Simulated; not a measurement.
# Y2O4Cr2, PBEsol with spin-orbit coupling: a self-consistent calculation at fixed positions

Program: an electronic-structure code (development build), plane waves with its own PAW datasets. The cell is a known structure type with other elements put in, at an estimated volume. It was generated, and needn't be a real material.

## Input

Lengths are in Å, energies in eV and positions fractional. Keys for the starting density, mixing and convergence are left out.

```yaml
crystal:
  lattice:
    - [1.746224, 3.024545, 0.0]
    - [-1.746224, 3.024545, 0.0]
    - [0.0, 0.0, 11.25396]
  atoms:
    - { symbol: "Y", position: [0.0, 0.0, 0.0] }
    - { symbol: "Y", position: [0.0, 0.0, 0.5] }
    - { symbol: O, position: [0.3333, 0.3334, 0.0905] }
    - { symbol: O, position: [0.6666, 0.6667, 0.5905] }
    - { symbol: O, position: [0.3333, 0.3334, 0.4095] }
    - { symbol: O, position: [0.6667, 0.6667, 0.9095] }
    - { symbol: Cr, position: [0.3333, 0.3334, 0.25], spin: 3, spin_axis: [0.0, 0.0, 1.0] }
    - { symbol: Cr, position: [0.6666, 0.6667, 0.75], spin: 3, spin_axis: [0.0, 0.0, 1.0] }
kpoints:
  mp_grid: { grid: [6, 6, 2], shift: [0.0, 0.0, 0.0] }
magnetization:
  noncollinear: true
  spin_orbit: true
scf:
  occupations: { method: gaussian, width: 0.1597 }
hamiltonian:
  pseudopotentials: { kind: paw_fr }
  xc: pbesol
basis:
  ecutwfc: 420
```

## Result

- Free energy: -16541.2115 eV per cell, -2067.6514 eV per atom (its zero depends on the PAW datasets)
- Energy extrapolated to zero smearing: -16541.1707 eV per cell
- Valence electrons: 74
- k-points at the start of the run: 72
- Spin: spinor wavefunctions
- Total spin moment of the cell: about (0.0, 0.0, 6.9) μB

Electrons near each atom are the smooth valence density's integral over a sphere (radii in Å: Y 1.40, O 0.95, Cr 1.40). The spheres may overlap, only waves up to 11 Å⁻¹ are summed, and the values aren't ionic charges. The spin moments are the program's own, under a smooth weight round each atom that overlaps its neighbours', so an atom can show some of a neighbour's spin and they needn't add up to the total.

| Atom | Electrons | Spin moment (x, y, z), μB |
|---|---|---|
| Y 1 | 9.14 | 0.00, 0.00, 0.03 |
| Y 2 | 9.14 | 0.00, 0.00, 0.03 |
| O 3 | 5.80 | 0.00, 0.00, 0.28 |
| O 4 | 5.80 | 0.00, 0.00, 0.28 |
| O 5 | 5.80 | 0.00, 0.00, 0.28 |
| O 6 | 5.80 | 0.00, 0.00, 0.28 |
| Cr 7 | 13.92 | 0.00, 0.00, 2.79 |
| Cr 8 | 13.92 | 0.00, 0.00, 2.79 |

Long-wave Fourier components of the smooth valence density, as its integral over the cell times exp(-iG·r), in electrons:

| h k l | d, Å | Re | Im |
|---|---|---|---|
| 0 0 2 | 5.627 | 1.89 | 0.00 |
| 0 1 0 | 3.025 | -7.77 | 0.01 |
| 1 0 0 | 3.025 | -7.77 | 0.00 |
| 1 1 0 | 3.025 | -7.76 | 0.00 |
| 0 1 1 | 2.921 | -24.2 | 0.01 |
| 0 1 -1 | 2.921 | 24.2 | -0.01 |
| 1 0 1 | 2.921 | -24.2 | -0.01 |
| 1 0 -1 | 2.921 | 24.2 | 0.01 |
| 1 1 1 | 2.921 | 24.2 | 0.00 |
| 1 1 -1 | 2.921 | -24.2 | 0.00 |
| 0 0 4 | 2.813 | 16.8 | 0.00 |
| 0 1 2 | 2.664 | 14.2 | 0.00 |
| 0 1 -2 | 2.664 | 14.2 | 0.00 |
| 1 0 2 | 2.664 | 14.2 | 0.00 |

This state isn't known to be the ground state.
